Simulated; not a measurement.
# O4Li2Cr2, r2SCAN +U: a self-consistent calculation at fixed positions

Program: an electronic-structure code (development build), plane waves with its own PAW datasets. The cell is a slab in vacuum. It was generated, and needn't be a real material.

## Input

Lengths are in Å, energies in eV and positions fractional. Keys for the starting density, mixing and convergence are left out.

```yaml
crystal:
  lattice:
    - [2.819128, 0.0, 0.0]
    - [-1.446093, 4.827991, 0.0]
    - [0.0, 0.0, 21.21688569]
  atoms:
    - { symbol: O, position: [0.63139, 0.658205, 0.48043073] }
    - { symbol: O, position: [0.058056, 0.597518, 0.5993757] }
    - { symbol: O, position: [0.984509, 0.279869, 0.43433841] }
    - { symbol: O, position: [0.362334, 0.137186, 0.54900991] }
    - { symbol: Li, position: [0.276484, 0.954013, 0.45348252] }
    - { symbol: Li, position: [0.752869, 0.873676, 0.56325219] }
    - { symbol: Cr, position: [0.59272, 0.50135, 0.4006243], spin: 3.0 }
    - { symbol: Cr, position: [0.019063, 0.389349, 0.51784065], spin: 3.0 }
kpoints:
  mp_grid: { grid: [7, 4, 1], shift: [0.0, 0.5, 0.0] }
magnetization:
  spin_polarized: true
scf:
  occupations: { method: fermi_dirac }
hamiltonian:
  pseudopotentials: { kind: paw }
  xc: r2scan
  hubbard:
    projectors: all-electron-ortho-atomic
    sites: [{ species: Cr, l: d, u_eff: 6.02 }]
efield:
  axis: 3
  dipole_correction: true
  amplitude: -0.272
basis:
  ecutwfc: 500
```

## Result

- Free energy: -9445.4492 eV per cell, -1180.6811 eV per atom (its zero depends on the PAW datasets)
- Energy extrapolated to zero smearing: -9445.4299 eV per cell
- Valence electrons: 58
- k-points at the start of the run: 14
- Spin: collinear
- Total spin moment of the cell: about 6.0 μB

Electrons near each atom are the smooth valence density's integral over a sphere (radii in Å: O 0.95, Li 1.40, Cr 1.40). The spheres may overlap, only waves up to 11 Å⁻¹ are summed, and the values aren't ionic charges. The spin moments are the program's own, from other spheres that don't overlap.

| Atom | Electrons | Spin moment, μB |
|---|---|---|
| O 1 | 5.84 | -0.06 |
| O 2 | 5.39 | -0.96 |
| O 3 | 5.90 | -0.05 |
| O 4 | 5.76 | -0.09 |
| Li 5 | 3.23 | 0.01 |
| Li 6 | 3.77 | 0.00 |
| Cr 7 | 13.89 | 2.81 |
| Cr 8 | 14.18 | 2.39 |

Long-wave Fourier components of the smooth valence density, as the integral over the cell of the density times exp(-iG·r), in electrons:

| h k l | d, Å | Re | Im |
|---|---|---|---|
| 0 0 1 | 21.217 | -52.5 | -3.96 |
| 0 0 2 | 10.608 | 38.0 | 5.94 |
| 0 0 3 | 7.072 | -19.9 | -4.99 |
| 0 0 4 | 5.304 | 4.03 | 1.53 |
| 0 1 0 | 4.828 | -21.3 | -6.78 |
| 0 1 1 | 4.708 | 16.8 | 11.9 |
| 0 1 -1 | 4.708 | 20.1 | 1.88 |
| 0 1 2 | 4.394 | -8.65 | -15.0 |
| 0 1 -2 | 4.394 | -13.3 | 1.13 |
| 0 0 5 | 4.243 | 5.58 | 3.06 |
| 0 1 3 | 3.987 | 0.85 | 14.6 |
| 0 1 -3 | 3.987 | 3.78 | -1.64 |
| 0 1 4 | 3.570 | 2.98 | -10.6 |
| 0 1 -4 | 3.570 | 4.82 | 0.21 |

This state isn't known to be the ground state.
